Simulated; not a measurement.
# PtF6Mg, r2SCAN: a self-consistent calculation at fixed positions

Program: an electronic-structure code (development build), plane waves with its own PAW datasets. The cell is a known structure type with other elements put in, then strained and with its atoms displaced. It was generated, and needn't be a real material.

## Input

Lengths are in Å, energies in eV and positions fractional. Keys for the starting density, mixing and convergence are left out.

```yaml
crystal:
  lattice:
    - [2.5883, 4.484065, 0.089344]
    - [-2.569836, 4.473404, 0.096152]
    - [-0.012452, -2.886755, 4.719265]
  atoms:
    - { symbol: Pt, position: [0.979515, 0.037933, 0.041935] }
    - { symbol: F, position: [0.194171, 0.632575, 0.727097] }
    - { symbol: F, position: [0.8478, 0.234153, 0.761708] }
    - { symbol: F, position: [0.654321, 0.886043, 0.754695] }
    - { symbol: F, position: [0.765734, 0.366661, 0.235965] }
    - { symbol: F, position: [0.115803, 0.768579, 0.232096] }
    - { symbol: F, position: [0.296533, 0.172151, 0.261123] }
    - { symbol: Mg, position: [0.518015, 0.470394, 0.468224] }
kpoints:
  mp_grid: { grid: [4, 4, 4], shift: [0.5, 0.5, 0.5] }
magnetization:
  spin_polarized: false
scf:
  occupations: { method: fermi_dirac }
  lower_state_search: "off"
hamiltonian:
  pseudopotentials: { kind: paw }
  xc: r2scan
basis:
  ecutwfc: 500
```

## Result

- Free energy: -19320.2262 eV per cell, -2415.0283 eV per atom (its zero depends on the PAW datasets)
- Energy extrapolated to zero smearing: -19320.2262 eV per cell
- Valence electrons: 70
- k-points at the start of the run: 32
- Spin: not polarised

Electrons near each atom are the smooth valence density's integral over a sphere (radii in Å: Pt 1.40, F 0.96, Mg 1.40). The spheres may overlap, only waves up to 11 Å⁻¹ are summed, and the values aren't ionic charges.

| Atom | Electrons |
|---|---|
| Pt 1 | 18.56 |
| F 2 | 6.68 |
| F 3 | 6.79 |
| F 4 | 6.73 |
| F 5 | 7.01 |
| F 6 | 6.87 |
| F 7 | 6.85 |
| Mg 8 | 9.18 |

Long-wave Fourier components of the smooth valence density, as its integral over the cell times exp(-iG·r), in electrons:

| h k l | d, Å | Re | Im |
|---|---|---|---|
| 0 0 1 | 4.778 | 6.15 | -5.02 |
| 1 0 0 | 4.296 | 11.1 | 2.99 |
| 0 1 0 | 4.288 | 5.83 | -5.99 |
| 1 1 -1 | 4.223 | 12.1 | 2.59 |
| 1 1 0 | 3.869 | 25.0 | 1.54 |
| 1 0 -1 | 3.766 | 27.2 | 5.45 |
| 0 1 -1 | 3.749 | 26.4 | -1.68 |
| 0 1 1 | 2.826 | 9.93 | -1.13 |
| 1 0 1 | 2.823 | 10.1 | -0.26 |
| 1 1 -2 | 2.743 | 9.38 | 2.56 |
| 2 1 -1 | 2.588 | 4.51 | -0.67 |
| 1 -1 0 | 2.579 | 3.66 | 0.83 |
| 1 2 -1 | 2.578 | -0.33 | -0.14 |
| 1 1 1 | 2.461 | -1.64 | -5.99 |

This state isn't known to be the ground state.
